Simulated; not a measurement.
# Sr4Ga4H4Si4, PBE: a self-consistent calculation at fixed positions

Program: an electronic-structure code (development build), plane waves with its own PAW datasets. The cell is a slab in vacuum. It was generated, and needn't be a real material.

## Input

Lengths are in Å, energies in eV and positions fractional. Keys for the starting density, mixing and convergence are left out.

```yaml
crystal:
  lattice:
    - [4.262745, 0.0, 0.0]
    - [-2.494859, 6.052145, 0.0]
    - [0.0, 0.0, 19.059324]
  atoms:
    - { symbol: Sr, position: [0.215406, 0.79101, 0.090201] }
    - { symbol: Sr, position: [0.456282, 0.399134, 0.242047] }
    - { symbol: Sr, position: [0.750725, 0.008239, 0.394502] }
    - { symbol: Sr, position: [0.066244, 0.661511, 0.559647] }
    - { symbol: Ga, position: [0.899637, 0.249865, 0.136825] }
    - { symbol: Ga, position: [0.183332, 0.841779, 0.280346] }
    - { symbol: Ga, position: [0.45991, 0.460043, 0.422718] }
    - { symbol: Ga, position: [0.728543, 0.117367, 0.579122] }
    - { symbol: H, position: [0.683732, 0.831322, 0.022231] }
    - { symbol: H, position: [0.98756, 0.444534, 0.177703] }
    - { symbol: H, position: [0.319875, 0.051625, 0.333824] }
    - { symbol: H, position: [0.579339, 0.713053, 0.494618] }
    - { symbol: Si, position: [0.449717, 0.305785, 0.058477] }
    - { symbol: Si, position: [0.697882, 0.905803, 0.208093] }
    - { symbol: Si, position: [0.080853, 0.535051, 0.364354] }
    - { symbol: Si, position: [0.315904, 0.156089, 0.530847] }
kpoints:
  mp_grid: { grid: [5, 3, 1], shift: [0.5, 0.5, 0.0] }
magnetization:
  spin_polarized: false
scf:
  occupations: { method: fermi_dirac }
  lower_state_search: "off"
hamiltonian:
  pseudopotentials: { kind: paw }
  xc: pbe
basis:
  ecutwfc: 420
```

## Result

- Free energy: -31915.6149 eV per cell, -1994.7259 eV per atom (its zero depends on the PAW datasets)
- Energy extrapolated to zero smearing: -31915.5155 eV per cell
- Valence electrons: 112
- k-points at the start of the run: 8
- Spin: not polarised

Electrons near each atom are the smooth valence density's integral over a sphere (radii in Å: Sr 1.40, Ga 1.40, H 0.66, Si 1.40). The spheres may overlap, only waves up to 11 Å⁻¹ are summed, and the values aren't ionic charges.

| Atom | Electrons |
|---|---|
| Sr 1 | 8.04 |
| Sr 2 | 8.08 |
| Sr 3 | 8.06 |
| Sr 4 | 8.02 |
| Ga 5 | 12.47 |
| Ga 6 | 12.28 |
| Ga 7 | 12.14 |
| Ga 8 | 12.18 |
| H 9 | 0.58 |
| H 10 | 0.78 |
| H 11 | 0.70 |
| H 12 | 0.62 |
| Si 13 | 2.93 |
| Si 14 | 3.29 |
| Si 15 | 3.44 |
| Si 16 | 3.43 |

Long-wave Fourier components of the smooth valence density, as the integral over the cell of the density times exp(-iG·r), in electrons:

| h k l | d, Å | Re | Im |
|---|---|---|---|
| 0 0 1 | 19.059 | -26.5 | -48.9 |
| 0 0 2 | 9.530 | 7.35 | -16.3 |
| 0 0 3 | 6.353 | -9.27 | 2.75 |
| 0 1 0 | 6.052 | 3.79 | -5.38 |
| 0 1 1 | 5.768 | 1.20 | 2.73 |
| 0 1 -1 | 5.768 | -1.12 | -2.53 |
| 0 1 2 | 5.109 | -12.6 | -12.0 |
| 0 1 -2 | 5.109 | 8.14 | 3.42 |
| 0 0 4 | 4.765 | -12.4 | -14.7 |
| 0 1 3 | 4.382 | 1.37 | 22.7 |
| 0 1 -3 | 4.382 | 11.1 | 1.15 |
| 1 -1 0 | 4.092 | -13.3 | 4.38 |
| 1 -1 1 | 4.001 | -5.45 | -3.25 |
| 1 -1 -1 | 4.001 | -0.91 | -0.36 |

This state isn't known to be the ground state.
